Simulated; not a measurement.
# CuCoP2O7, r2SCAN +U: a self-consistent calculation at fixed positions

Program: an electronic-structure code (development build), plane waves with its own PAW datasets. The cell is a slab in vacuum. It was generated, and needn't be a real material.

## Input

Lengths are in Å, energies in eV and positions fractional. Keys for the starting density, mixing and convergence are left out.

```yaml
crystal:
  lattice:
    - [7.985088, 0.0, 0.0]
    - [0.099199, 4.605707, 0.0]
    - [0.0, 0.0, 19.44374739]
  atoms:
    - { symbol: Cu, position: [0.464787, 0.506273, 0.56284147], spin: 1.0 }
    - { symbol: Co, position: [0.825317, 0.540762, 0.5606126], spin: -3.0 }
    - { symbol: P, position: [0.171808, 0.222218, 0.49232285] }
    - { symbol: P, position: [0.657725, 0.0671, 0.46434815] }
    - { symbol: O, position: [0.16824, 0.980618, 0.43715853] }
    - { symbol: O, position: [0.00796, 0.378591, 0.49205002] }
    - { symbol: O, position: [0.326502, 0.424743, 0.49485128] }
    - { symbol: O, position: [0.101244, 0.017534, 0.56170115] }
    - { symbol: O, position: [0.677679, 0.295978, 0.51958096] }
    - { symbol: O, position: [0.503816, 0.888, 0.45741878] }
    - { symbol: O, position: [0.80829, 0.852346, 0.46568502] }
kpoints:
  mp_grid: { grid: [3, 4, 1], shift: [0.0, 0.5, 0.0] }
magnetization:
  spin_polarized: true
scf:
  occupations: { method: fermi_dirac }
hamiltonian:
  pseudopotentials: { kind: paw }
  xc: r2scan
  hubbard:
    projectors: all-electron-ortho-atomic
    sites:
      - { species: Co, l: d, u_eff: 3.23 }
      - { species: Cu, l: d, u_eff: 6.68 }
efield:
  axis: 3
  dipole_correction: true
  amplitude: -0.214
basis:
  ecutwfc: 500
```

## Result

- Free energy: -17249.4900 eV per cell, -1568.1355 eV per atom (its zero depends on the PAW datasets)
- Energy extrapolated to zero smearing: -17249.4416 eV per cell
- Valence electrons: 88
- k-points at the start of the run: 6
- Spin: collinear
- Total spin moment of the cell: about -2.0 μB

Electrons near each atom are the smooth valence density's integral over a sphere (radii in Å: Cu 1.40, Co 1.39, P 1.39, O 0.95). The spheres may overlap, only waves up to 11 Å⁻¹ are summed, and the values aren't ionic charges. The spin moments are the program's own, from other spheres that don't overlap.

| Atom | Electrons | Spin moment, μB |
|---|---|---|
| Cu 1 | 18.68 | 0.01 |
| Co 2 | 16.04 | -2.48 |
| P 3 | 8.99 | -0.01 |
| P 4 | 8.41 | -0.02 |
| O 5 | 5.66 | 0.41 |
| O 6 | 5.90 | 0.18 |
| O 7 | 5.88 | 0.03 |
| O 8 | 5.49 | 0.64 |
| O 9 | 5.97 | -0.06 |
| O 10 | 5.79 | -0.01 |
| O 11 | 5.79 | -0.01 |

Long-wave Fourier components of the smooth valence density, as its integral over the cell times exp(-iG·r), in electrons:

| h k l | d, Å | Re | Im |
|---|---|---|---|
| 0 0 1 | 19.444 | -83.0 | 9.42 |
| 0 0 2 | 9.722 | 69.2 | -16.8 |
| 1 0 0 | 7.983 | -6.22 | 6.63 |
| 1 0 1 | 7.385 | 2.31 | -8.78 |
| 1 0 -1 | 7.385 | 9.12 | -3.85 |
| 0 0 3 | 6.481 | -49.3 | 20.6 |
| 1 0 2 | 6.170 | 1.85 | 9.87 |
| 1 0 -2 | 6.170 | -10.5 | 0.97 |
| 1 0 3 | 5.032 | -5.55 | -9.66 |
| 1 0 -3 | 5.032 | 10.0 | 1.54 |
| 0 0 4 | 4.861 | 27.3 | -20.4 |
| 0 1 0 | 4.606 | -19.7 | -2.93 |
| 0 1 1 | 4.482 | 19.3 | -10.4 |
| 0 1 -1 | 4.482 | 17.6 | 17.0 |

This state isn't known to be the ground state.
